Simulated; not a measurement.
# K2Se4Zn, a composed functional: a self-consistent calculation at fixed positions

Program: an electronic-structure code (development build), plane waves with its own PAW datasets. The cell is a known structure type with other elements put in, at an estimated volume. It was generated, and needn't be a real material.

## Input

Lengths are in Å, energies in eV and positions fractional. Keys for the starting density, mixing and convergence are left out.

```yaml
crystal:
  lattice:
    - [0.0, 4.577508, 0.0]
    - [4.577508, 0.0, 0.0]
    - [2.288754, 2.288754, -7.393612]
  atoms:
    - { symbol: K, position: [0.3538, 0.3538, 0.2924] }
    - { symbol: K, position: [0.6462, 0.6462, 0.7076] }
    - { symbol: Se, position: [0.0, 0.5, 0.0] }
    - { symbol: Se, position: [0.5, 0.0, 0.0] }
    - { symbol: Zn, position: [0.0, 0.0, 0.0] }
    - { symbol: Se, position: [0.1546, 0.1546, 0.6908] }
    - { symbol: Se, position: [0.8454, 0.8454, 0.3092] }
kpoints:
  mp_grid: { grid: [3, 3, 1], shift: [0, 0, 0] }
magnetization:
  spin_polarized: false
scf:
  occupations: { method: fermi_dirac }
hamiltonian:
  pseudopotentials: { kind: paw }
  xc:
    exchange: hjs_pbesol
    correlation: pbesol
    exx: { coeff: 0.326, omega: 0.223 }
basis:
  ecutwfc: 420
```

## Result

The hybrid ran on the mesh above. Its free energy and density were then corrected to a 4×4×3 mesh, by adding the change that a PBEsol run showed between the two meshes.

- Free energy: -28116.3893 eV per cell, -4016.6270 eV per atom (its zero depends on the PAW datasets)
- Valence electrons: 94
- k-points at the start of the run: 4
- Spin: not polarised

Electrons near each atom are the smooth valence density's integral over a sphere (radii in Å: K 1.40, Se 1.40, Zn 1.40). The spheres may overlap, only waves up to 11 Å⁻¹ are summed, and the values aren't ionic charges.

| Atom | Electrons |
|---|---|
| K 1 | 7.95 |
| K 2 | 7.95 |
| Se 3 | 15.08 |
| Se 4 | 15.08 |
| Zn 5 | 12.30 |
| Se 6 | 14.99 |
| Se 7 | 14.99 |

Long-wave Fourier components of the smooth valence density, as its integral over the cell times exp(-iG·r), in electrons:

| h k l | d, Å | Re | Im |
|---|---|---|---|
| 0 0 1 | 7.394 | 25.8 | 0.00 |
| 0 1 0 | 4.373 | 16.7 | 0.00 |
| 0 1 1 | 4.373 | 16.7 | 0.00 |
| 1 0 0 | 4.373 | 16.7 | 0.00 |
| 1 0 1 | 4.373 | 16.7 | 0.00 |
| 0 0 2 | 3.697 | 5.36 | 0.00 |
| 0 1 2 | 3.354 | -3.57 | 0.00 |
| 0 1 -1 | 3.354 | -3.62 | 0.00 |
| 1 0 2 | 3.354 | -3.57 | 0.00 |
| 1 0 -1 | 3.354 | -3.62 | 0.00 |
| 1 1 1 | 3.237 | 19.5 | 0.00 |
| 1 -1 0 | 3.237 | 19.5 | 0.00 |
| 1 1 0 | 2.965 | -23.6 | 0.00 |
| 1 1 2 | 2.965 | -23.6 | 0.00 |

This state isn't known to be the ground state.
